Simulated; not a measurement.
# BPd3Nd, PBE +U: a self-consistent calculation at fixed positions

Program: an electronic-structure code (development build), plane waves with its own PAW datasets. The cell is strained, with displaced atoms. It was generated, and needn't be a real material.

## Input

Lengths are in Å, energies in eV and positions fractional. Keys for the starting density, mixing and convergence are left out.

```yaml
crystal:
  lattice:
    - [3.982624, 0.068637, 0.075629]
    - [0.068637, 4.107332, -0.133192]
    - [0.075629, -0.133192, 4.205039]
  atoms:
    - { symbol: B, position: [0.507017, 0.516252, 0.511767] }
    - { symbol: Pd, position: [0.004417, 0.503714, 0.492692], spin: 1.0 }
    - { symbol: Pd, position: [0.489138, 2.6e-05, 0.506944], spin: 1.0 }
    - { symbol: Pd, position: [0.526438, 0.522494, 0.981609], spin: 1.0 }
    - { symbol: Nd, position: [0.010611, 0.978656, 0.030049], spin: 3.0 }
kpoints:
  mp_grid: { grid: [5, 5, 4], shift: [0.5, 0.5, 0.5] }
magnetization:
  spin_polarized: true
scf:
  occupations: { method: fermi_dirac }
hamiltonian:
  pseudopotentials: { kind: paw }
  xc: pbe
  hubbard:
    projectors: all-electron-ortho-atomic
    sites: [{ species: Nd, l: f, u_eff: 2.55 }]
basis:
  ecutwfc: 420
```

## Result

- Free energy: -28405.7264 eV per cell, -5681.1453 eV per atom (its zero depends on the PAW datasets)
- Energy extrapolated to zero smearing: -28405.6668 eV per cell
- Valence electrons: 71
- k-points at the start of the run: 50
- Spin: collinear
- Total spin moment of the cell: about 3.2 μB

Electrons near each atom are the smooth valence density's integral over a sphere (radii in Å: B 1.15, Pd 1.40, Nd 1.40). The spheres may overlap, only waves up to 11 Å⁻¹ are summed, and the values aren't ionic charges. The spin moments are the program's own, from other spheres that don't overlap.

| Atom | Electrons | Spin moment, μB |
|---|---|---|
| B 1 | 3.68 | 0.00 |
| Pd 2 | 17.91 | 0.01 |
| Pd 3 | 17.83 | 0.00 |
| Pd 4 | 17.81 | 0.00 |
| Nd 5 | 11.80 | 3.00 |

Eigenvalues of the Hubbard occupation matrices (spin up; spin down):

- Nd 5 4f: 0.02 0.03 0.04 0.06 0.99 0.99 1.00; 0.01 0.01 0.01 0.01 0.01 0.01 0.02

Long-wave Fourier components of the smooth valence density, as its integral over the cell times exp(-iG·r), in electrons:

| h k l | d, Å | Re | Im |
|---|---|---|---|
| 0 0 1 | 4.196 | -7.33 | 0.04 |
| 0 1 0 | 4.099 | -7.01 | 3.74 |
| 1 0 0 | 3.979 | -6.85 | 0.46 |
| 0 1 -1 | 3.032 | -3.70 | 3.75 |
| 1 0 1 | 2.945 | -3.96 | -1.13 |
| 1 1 0 | 2.907 | -4.29 | -3.42 |
| 0 1 1 | 2.841 | -3.84 | 0.45 |
| 1 0 -1 | 2.833 | -3.45 | 5.95 |
| 1 -1 0 | 2.805 | -3.91 | -2.10 |
| 1 -1 1 | 2.413 | 31.7 | -0.26 |
| 1 1 -1 | 2.410 | 31.0 | -2.50 |
| 1 1 1 | 2.370 | 31.2 | -1.91 |
| 1 -1 -1 | 2.259 | 29.4 | -0.86 |
| 0 0 2 | 2.098 | 27.3 | 0.47 |

This state isn't known to be the ground state. An open f shell has many self-consistent states, and a run often ends in a higher one.
